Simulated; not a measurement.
# W2Rh6, PBE: a self-consistent calculation at fixed positions

Program: an electronic-structure code (development build), plane waves with its own PAW datasets. The cell matches entry 1523678 of the Crystallography Open Database, at 0.979 times its volume per atom.

## Input

Lengths are in Å, energies in eV and positions fractional. Keys for the starting density, mixing and convergence are left out.

```yaml
crystal:
  lattice:
    - [5.415125, 0.0, 0.0]
    - [-2.707563, 4.689639, 0.0]
    - [0.0, 0.0, 4.319786]
  atoms:
    - { symbol: W, position: [0.3333, 0.6667, 0.25] }
    - { symbol: W, position: [0.6666, 0.3333, 0.75] }
    - { symbol: Rh, position: [0.833, 0.666, 0.25] }
    - { symbol: Rh, position: [0.167, 0.833, 0.75] }
    - { symbol: Rh, position: [0.334, 0.167, 0.25] }
    - { symbol: Rh, position: [0.167, 0.334, 0.75] }
    - { symbol: Rh, position: [0.833, 0.167, 0.25] }
    - { symbol: Rh, position: [0.666, 0.833, 0.75] }
kpoints:
  mp_grid: { grid: [4, 4, 4], shift: [0.0, 0.0, 0.5] }
magnetization:
  spin_polarized: false
scf:
  occupations: { method: fermi_dirac }
  lower_state_search: "off"
hamiltonian:
  pseudopotentials: { kind: paw }
  xc: pbe
basis:
  ecutwfc: 420
```

## Result

- Free energy: -59189.1370 eV per cell, -7398.6421 eV per atom (its zero depends on the PAW datasets)
- Energy extrapolated to zero smearing: -59189.0508 eV per cell
- Valence electrons: 130
- k-points at the start of the run: 14
- Spin: not polarised

Electrons near each atom are the smooth valence density's integral over a sphere (radii in Å: W 1.40, Rh 1.40). The spheres may overlap, only waves up to 11 Å⁻¹ are summed, and the values aren't ionic charges.

| Atom | Electrons |
|---|---|
| W 1 | 12.60 |
| W 2 | 12.60 |
| Rh 3 | 16.65 |
| Rh 4 | 16.65 |
| Rh 5 | 16.65 |
| Rh 6 | 16.65 |
| Rh 7 | 16.65 |
| Rh 8 | 16.65 |

Long-wave Fourier components of the smooth valence density, as its integral over the cell times exp(-iG·r), in electrons:

| h k l | d, Å | Re | Im |
|---|---|---|---|
| 0 1 0 | 4.690 | 3.19 | 0.00 |
| 1 0 0 | 4.690 | 3.19 | 0.00 |
| 1 -1 0 | 4.690 | 3.19 | 0.00 |
| 0 1 1 | 3.177 | -6.08 | 0.00 |
| 0 1 -1 | 3.177 | 6.08 | 0.00 |
| 1 0 1 | 3.177 | 6.08 | 0.00 |
| 1 0 -1 | 3.177 | -6.08 | 0.00 |
| 1 -1 1 | 3.177 | -6.08 | 0.00 |
| 1 -1 -1 | 3.177 | 6.08 | 0.00 |
| 1 1 0 | 2.708 | -6.61 | 0.00 |
| 1 -2 0 | 2.708 | -6.61 | 0.00 |
| 2 -1 0 | 2.708 | -6.61 | 0.01 |
| 0 2 0 | 2.345 | -30.0 | 0.00 |
| 2 0 0 | 2.345 | -30.0 | 0.00 |

This state isn't known to be the ground state.
